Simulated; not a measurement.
# Cu2O5Cs2, PBE: a self-consistent calculation at fixed positions

Program: an electronic-structure code (development build), plane waves with its own PAW datasets. The cell is a crystal's, with a point defect. It was generated, and needn't be a real material.

## Input

Lengths are in Å, energies in eV and positions fractional. Keys for the starting density, mixing and convergence are left out.

```yaml
crystal:
  lattice:
    - [5.207058, 0.000385, -0.001204]
    - [2.603079, -6.08306, -0.001747]
    - [0.001253, -0.00102, -5.41649]
  atoms:
    - { symbol: Cu, position: [0.943722, 0.028277, 0.748478], spin: 1.0 }
    - { symbol: Cu, position: [0.983983, 0.011845, 0.23063], spin: 1.0 }
    - { symbol: O, position: [0.063548, 0.791967, 0.006487], spin: 0.0 }
    - { symbol: O, position: [0.889903, 0.180504, 0.520229], spin: 0.0 }
    - { symbol: O, position: [0.856138, 0.213592, 0.941137], spin: 0.0 }
    - { symbol: O, position: [0.113624, 0.81151, 0.525851], spin: 0.0 }
    - { symbol: Cs, position: [0.280272, 0.380579, 0.765725], spin: 0.0 }
    - { symbol: Cs, position: [0.644235, 0.626263, 0.252251], spin: 0.0 }
    - { symbol: O, position: [0.377254, 0.762646, 0.67732], spin: 0.0 }
kpoints:
  mp_grid: { grid: [4, 3, 4], shift: [0.0, 0.0, 0.0] }
magnetization:
  spin_polarized: true
scf:
  occupations: { method: tetrahedron }
hamiltonian:
  pseudopotentials: { kind: paw }
  xc: pbe
basis:
  ecutwfc: 420
```

## Result

- Free energy: -27419.9881 eV per cell, -3046.6653 eV per atom (its zero depends on the PAW datasets)
- Valence electrons: 86
- k-points at the start of the run: 26
- Spin: collinear
- Total spin moment of the cell: about 0.0 μB

Electrons near each atom are the smooth valence density's integral over a sphere (radii in Å: Cu 1.40, O 0.95, Cs 1.40). The spheres may overlap, only waves up to 11 Å⁻¹ are summed, and the values aren't ionic charges. The spin moments are the program's own, from other spheres that don't overlap.

| Atom | Electrons | Spin moment, μB |
|---|---|---|
| Cu 1 | 21.75 | 0.01 |
| Cu 2 | 19.30 | 0.08 |
| O 3 | 5.59 | -0.05 |
| O 4 | 5.88 | 0.02 |
| O 5 | 5.85 | 0.04 |
| O 6 | 5.65 | 0.00 |
| Cs 7 | 6.73 | 0.00 |
| Cs 8 | 6.72 | 0.00 |
| O 9 | 5.53 | -0.09 |

Long-wave Fourier components of the smooth valence density, as its integral over the cell times exp(-iG·r), in electrons:

| h k l | d, Å | Re | Im |
|---|---|---|---|
| 0 1 0 | 6.083 | 32.8 | 1.42 |
| 0 0 1 | 5.417 | -0.07 | 8.48 |
| 1 0 0 | 4.787 | 40.5 | 4.87 |
| 1 1 0 | 4.787 | 50.9 | 0.44 |
| 0 1 1 | 4.046 | 5.43 | -1.24 |
| 0 1 -1 | 4.045 | -5.94 | -3.29 |
| 1 1 1 | 3.588 | -6.83 | 7.60 |
| 1 0 1 | 3.588 | 8.42 | 2.46 |
| 1 0 -1 | 3.587 | -1.78 | 3.11 |
| 1 1 -1 | 3.586 | 4.36 | 0.41 |
| 1 -1 0 | 3.200 | 23.8 | 13.9 |
| 1 2 0 | 3.199 | 34.9 | 2.00 |
| 0 2 0 | 3.042 | 9.55 | -6.67 |
| 1 2 1 | 2.755 | -1.78 | 1.70 |

This state isn't known to be the ground state.
